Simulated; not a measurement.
# Ti4P4, HSE06: a self-consistent calculation at fixed positions

Program: an electronic-structure code (development build), plane waves with its own PAW datasets. The cell matches entry 9008969 of the Crystallography Open Database, at 1.021 times its volume per atom.

## Input

Lengths are in Å, energies in eV and positions fractional. Keys for the starting density, mixing and convergence are left out.

```yaml
crystal:
  lattice:
    - [3.537557, 0.0, 0.0]
    - [-1.768779, 3.063617, 0.0]
    - [0.0, 0.0, 11.832137]
  atoms:
    - { symbol: Ti, position: [0.33333, 0.66667, 0.125] }
    - { symbol: Ti, position: [0.66666, 0.33333, 0.625] }
    - { symbol: Ti, position: [0.33333, 0.66667, 0.375] }
    - { symbol: Ti, position: [0.66667, 0.33334, 0.875] }
    - { symbol: P, position: [0.0, 0.0, 0.0] }
    - { symbol: P, position: [0.0, 0.0, 0.5] }
    - { symbol: P, position: [0.66667, 0.33333, 0.25] }
    - { symbol: P, position: [0.33334, 0.66667, 0.75] }
kpoints:
  mp_grid: { grid: [4, 4, 1], shift: [0, 0, 0] }
magnetization:
  spin_polarized: false
scf:
  occupations: { method: fermi_dirac, width: 0.0111 }
hamiltonian:
  pseudopotentials: { kind: paw }
  xc: hse06
basis:
  ecutwfc: 420
```

## Result

The hybrid ran on the mesh above. Its free energy and density were then corrected to a 6×6×2 mesh, by adding the change that a PBE run showed between the two meshes.

- Free energy: -13030.3337 eV per cell, -1628.7917 eV per atom (its zero depends on the PAW datasets)
- Valence electrons: 68
- k-points at the start of the run: 4
- Spin: not polarised

Electrons near each atom are the smooth valence density's integral over a sphere (radii in Å: Ti 1.40, P 1.39). The spheres may overlap, only waves up to 11 Å⁻¹ are summed, and the values aren't ionic charges.

| Atom | Electrons |
|---|---|
| Ti 1 | 10.98 |
| Ti 2 | 10.98 |
| Ti 3 | 10.98 |
| Ti 4 | 10.98 |
| P 5 | 4.83 |
| P 6 | 4.83 |
| P 7 | 4.82 |
| P 8 | 4.82 |

Long-wave Fourier components of the smooth valence density, as its integral over the cell times exp(-iG·r), in electrons:

| h k l | d, Å | Re | Im |
|---|---|---|---|
| 0 0 2 | 5.916 | -0.06 | 0.00 |
| 1 0 0 | 3.064 | -12.8 | 0.00 |
| 1 -1 0 | 3.064 | -12.8 | 0.00 |
| 0 1 0 | 3.064 | -12.8 | 0.00 |
| 1 0 1 | 2.966 | -14.5 | 0.00 |
| 1 0 -1 | 2.966 | 14.5 | 0.00 |
| 1 -1 1 | 2.966 | 14.5 | 0.00 |
| 1 -1 -1 | 2.966 | -14.5 | 0.00 |
| 0 1 1 | 2.966 | 14.5 | 0.00 |
| 0 1 -1 | 2.966 | -14.5 | 0.00 |
| 0 0 4 | 2.958 | -21.3 | 0.00 |
| 1 -1 2 | 2.720 | 4.23 | 0.00 |
| 1 -1 -2 | 2.720 | 4.23 | 0.00 |
| 0 1 2 | 2.720 | 4.23 | 0.00 |

This state isn't known to be the ground state.
